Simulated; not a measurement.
# N8Be4Si4, r2SCAN: a self-consistent calculation at fixed positions

Program: an electronic-structure code (development build), plane waves with its own PAW datasets. The cell is strained, with displaced atoms. It was generated, and needn't be a real material. It carries a charge of +1 e.

## Input

Lengths are in Å, energies in eV and positions fractional. Keys for the starting density, mixing and convergence are left out.

```yaml
crystal:
  lattice:
    - [5.073289, 0.074358, 0.0696]
    - [0.085862, 5.765839, 0.015807]
    - [0.065363, 0.012856, 4.785744]
  atoms:
    - { symbol: "N", position: [0.114695, 0.113683, 0.348915] }
    - { symbol: "N", position: [0.876272, 0.871174, 0.841068] }
    - { symbol: "N", position: [0.438893, 0.66536, 0.864366] }
    - { symbol: "N", position: [0.607147, 0.36503, 0.388169] }
    - { symbol: Be, position: [0.100032, 0.627253, 0.997754] }
    - { symbol: Be, position: [0.924042, 0.386909, 0.462077] }
    - { symbol: Be, position: [0.414675, 0.136201, 0.508379] }
    - { symbol: Be, position: [0.586234, 0.889819, 0.997406] }
    - { symbol: "N", position: [0.091499, 0.661384, 0.349364] }
    - { symbol: "N", position: [0.891813, 0.393878, 0.872814] }
    - { symbol: "N", position: [0.412484, 0.099817, 0.84475] }
    - { symbol: "N", position: [0.618559, 0.832501, 0.351309] }
    - { symbol: Si, position: [0.054067, 0.105196, 0.999168] }
    - { symbol: Si, position: [0.928968, 0.910822, 0.529236] }
    - { symbol: Si, position: [0.429469, 0.628772, 0.49543] }
    - { symbol: Si, position: [0.557639, 0.422415, 0.971953] }
kpoints:
  mp_grid: { grid: [4, 3, 4], shift: [0.5, 0.0, 0.0] }
magnetization:
  spin_polarized: false
scf:
  occupations: { method: gaussian, width: 0.2192 }
  lower_state_search: "off"
hamiltonian:
  pseudopotentials: { kind: paw }
  xc: r2scan
total_charge: 1
basis:
  ecutwfc: 500
```

## Result

- Free energy: -6031.1611 eV per cell, -376.9476 eV per atom (its zero depends on the PAW datasets)
- Energy extrapolated to zero smearing: -6031.1148 eV per cell
- Valence electrons: 63
- k-points at the start of the run: 24
- Spin: not polarised

Electrons near each atom are the smooth valence density's integral over a sphere (radii in Å: N 1.02, Be 1.31, Si 1.40). The spheres may overlap, only waves up to 11 Å⁻¹ are summed, and the values aren't ionic charges.

| Atom | Electrons |
|---|---|
| N 1 | 5.27 |
| N 2 | 5.41 |
| N 3 | 5.39 |
| N 4 | 5.09 |
| Be 5 | 2.87 |
| Be 6 | 2.77 |
| Be 7 | 3.29 |
| Be 8 | 4.12 |
| N 9 | 5.11 |
| N 10 | 5.07 |
| N 11 | 5.04 |
| N 12 | 5.14 |
| Si 13 | 4.70 |
| Si 14 | 5.84 |
| Si 15 | 5.28 |
| Si 16 | 4.95 |

Long-wave Fourier components of the smooth valence density, as the integral over the cell of the density times exp(-iG·r), in electrons:

| h k l | d, Å | Re | Im |
|---|---|---|---|
| 0 1 0 | 5.764 | 1.36 | 3.61 |
| 1 0 0 | 5.070 | -1.00 | 2.34 |
| 0 0 1 | 4.784 | -0.23 | 0.89 |
| 1 1 0 | 3.864 | 1.68 | -2.79 |
| 1 -1 0 | 3.753 | 3.04 | -1.16 |
| 0 1 1 | 3.690 | 0.00 | 0.11 |
| 0 1 -1 | 3.673 | -0.15 | -1.55 |
| 1 0 1 | 3.528 | -1.83 | -1.42 |
| 1 0 -1 | 3.433 | 1.32 | 2.31 |
| 1 1 1 | 3.042 | -1.51 | -3.19 |
| 1 -1 1 | 2.977 | -2.02 | 0.76 |
| 1 1 -1 | 2.971 | -1.60 | -0.85 |
| 1 -1 -1 | 2.929 | -1.21 | 2.44 |
| 0 2 0 | 2.882 | -2.09 | 0.16 |

This state isn't known to be the ground state.
